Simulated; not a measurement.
# CaAuZn, a composed functional: a self-consistent calculation at fixed positions

Program: an electronic-structure code (development build), plane waves with its own PAW datasets. The cell is a known structure type with other elements put in, then strained and with its atoms displaced. It was generated, and needn't be a real material.

## Input

Lengths are in Å, energies in eV and positions fractional. Keys for the starting density, mixing and convergence are left out.

```yaml
crystal:
  lattice:
    - [0.021973, 3.174462, 3.182394]
    - [3.196651, 0.053062, 3.151305]
    - [3.244596, 3.191318, 0.005118]
  atoms:
    - { symbol: Ca, position: [0.997999, 0.010141, 0.993191] }
    - { symbol: Au, position: [0.247284, 0.246521, 0.251281] }
    - { symbol: Zn, position: [0.503854, 0.505951, 0.503198] }
kpoints:
  mp_grid: { grid: [3, 3, 3], shift: [0, 0, 0] }
magnetization:
  spin_polarized: false
scf:
  occupations: { method: fermi_dirac, width: 0.0181 }
hamiltonian:
  pseudopotentials: { kind: paw }
  xc:
    exchange: pbe
    correlation: pbe
    exx: { coeff: 0.351, omega: 0.275 }
basis:
  ecutwfc: 420
```

## Result

The hybrid ran on the mesh above. Its free energy and density were then corrected to a 5×5×5 mesh, by adding the change that a PBE run showed between the two meshes.

- Free energy: -18291.2336 eV per cell, -6097.0779 eV per atom (its zero depends on the PAW datasets)
- Valence electrons: 41
- k-points at the start of the run: 14
- Spin: not polarised

Electrons near each atom are the smooth valence density's integral over a sphere (radii in Å: Ca 1.40, Au 1.40, Zn 1.40). The spheres may overlap, only waves up to 11 Å⁻¹ are summed, and the values aren't ionic charges.

| Atom | Electrons |
|---|---|
| Ca 1 | 8.67 |
| Au 2 | 18.09 |
| Zn 3 | 11.21 |

Long-wave Fourier components of the smooth valence density, as its integral over the cell times exp(-iG·r), in electrons:

| h k l | d, Å | Re | Im |
|---|---|---|---|
| 1 1 1 | 3.699 | -3.21 | 14.4 |
| 0 0 1 | 3.690 | -2.93 | -13.2 |
| 1 0 0 | 3.665 | -2.58 | -13.3 |
| 0 1 0 | 3.617 | -2.52 | -13.6 |
| 0 1 1 | 3.209 | 2.20 | -0.80 |
| 1 1 0 | 3.164 | 2.20 | -1.31 |
| 1 0 1 | 3.156 | 2.21 | -0.18 |
| 1 1 2 | 2.275 | 19.9 | -0.38 |
| 1 0 -1 | 2.263 | 19.8 | 0.06 |
| 2 1 1 | 2.247 | 19.6 | -0.33 |
| 1 2 1 | 2.244 | 19.6 | -0.70 |
| 1 -1 0 | 2.226 | 19.4 | 0.37 |
| 0 1 -1 | 2.221 | 19.4 | -0.32 |
| 0 1 2 | 1.944 | -2.87 | 7.21 |

This state isn't known to be the ground state.
